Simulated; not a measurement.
# In6Tm2Er3SnO, a composed functional: a self-consistent calculation at fixed positions

Program: an electronic-structure code (development build), plane waves with its own PAW datasets. The cell is a stack of two films. It was generated, and needn't be a real material.

## Input

Lengths are in Å, energies in eV and positions fractional. Keys for the starting density, mixing and convergence are left out.

```yaml
crystal:
  lattice:
    - [4.599686, -0.011297, -0.051016]
    - [0.011297, -4.777851, -0.012439]
    - [-0.154186, 0.037596, 14.058786]
  atoms:
    - { symbol: In, position: [0.091886, 0.529326, 0.232479] }
    - { symbol: In, position: [0.102688, 0.526755, 0.5358] }
    - { symbol: In, position: [0.087426, 0.024032, 0.076392] }
    - { symbol: In, position: [0.09371, 0.023054, 0.383303] }
    - { symbol: In, position: [0.600031, 0.523292, 0.076043] }
    - { symbol: In, position: [0.599943, 0.539525, 0.385156] }
    - { symbol: Tm, position: [0.591298, 0.02277, 0.229205] }
    - { symbol: Tm, position: [0.592904, 0.03016, 0.534547] }
    - { symbol: Er, position: [0.423273, 0.630104, 0.726073] }
    - { symbol: Er, position: [0.411651, 0.126543, 0.903334] }
    - { symbol: Er, position: [0.933788, 0.628447, 0.900888] }
    - { symbol: Sn, position: [0.915329, 0.124997, 0.722556] }
    - { symbol: O, position: [0.428252, 0.640316, 0.900455] }
kpoints:
  mp_grid: { grid: [4, 4, 2], shift: [0.5, 0.5, 0.0] }
magnetization:
  spin_polarized: false
scf:
  occupations: { method: fermi_dirac }
  lower_state_search: standard
hamiltonian:
  pseudopotentials: { kind: paw }
  xc: { exchange: r2scan, correlation: pbesol }
basis:
  ecutwfc: 500
```

## Result

- Free energy: -102540.2698 eV per cell, -7887.7131 eV per atom (its zero depends on the PAW datasets)
- Energy extrapolated to zero smearing: -102539.4256 eV per cell
- Valence electrons: 210
- k-points at the start of the run: 16
- Spin: not polarised

Electrons near each atom are the smooth valence density's integral over a sphere (radii in Å: In 1.40, Tm 1.40, Er 1.40, Sn 1.40, O 0.95). The spheres may overlap, only waves up to 11 Å⁻¹ are summed, and the values aren't ionic charges.

| Atom | Electrons |
|---|---|
| In 1 | 11.49 |
| In 2 | 11.51 |
| In 3 | 11.56 |
| In 4 | 11.55 |
| In 5 | 11.50 |
| In 6 | 11.52 |
| Tm 7 | 20.92 |
| Tm 8 | 20.89 |
| Er 9 | 19.98 |
| Er 10 | 20.07 |
| Er 11 | 20.11 |
| Sn 12 | 12.36 |
| O 13 | 5.75 |

Long-wave Fourier components of the smooth valence density, as its integral over the cell times exp(-iG·r), in electrons:

| h k l | d, Å | Re | Im |
|---|---|---|---|
| 0 0 1 | 14.056 | 7.91 | 7.26 |
| 0 0 2 | 7.028 | -1.83 | 15.1 |
| 0 1 0 | 4.778 | 10.5 | 7.83 |
| 0 0 3 | 4.685 | -17.5 | 22.5 |
| 1 0 0 | 4.599 | -24.8 | 3.00 |
| 0 1 -1 | 4.531 | -1.47 | 17.5 |
| 0 1 1 | 4.516 | -17.0 | -10.3 |
| 1 0 -1 | 4.400 | -5.04 | -3.92 |
| 1 0 1 | 4.343 | 14.0 | -9.48 |
| 0 1 -2 | 3.961 | 7.75 | 3.04 |
| 0 1 2 | 3.942 | -1.77 | -12.7 |
| 1 0 -2 | 3.888 | -2.00 | -2.42 |
| 1 0 2 | 3.810 | 11.3 | 4.47 |
| 0 0 4 | 3.514 | 8.36 | 18.1 |

This state isn't known to be the ground state.
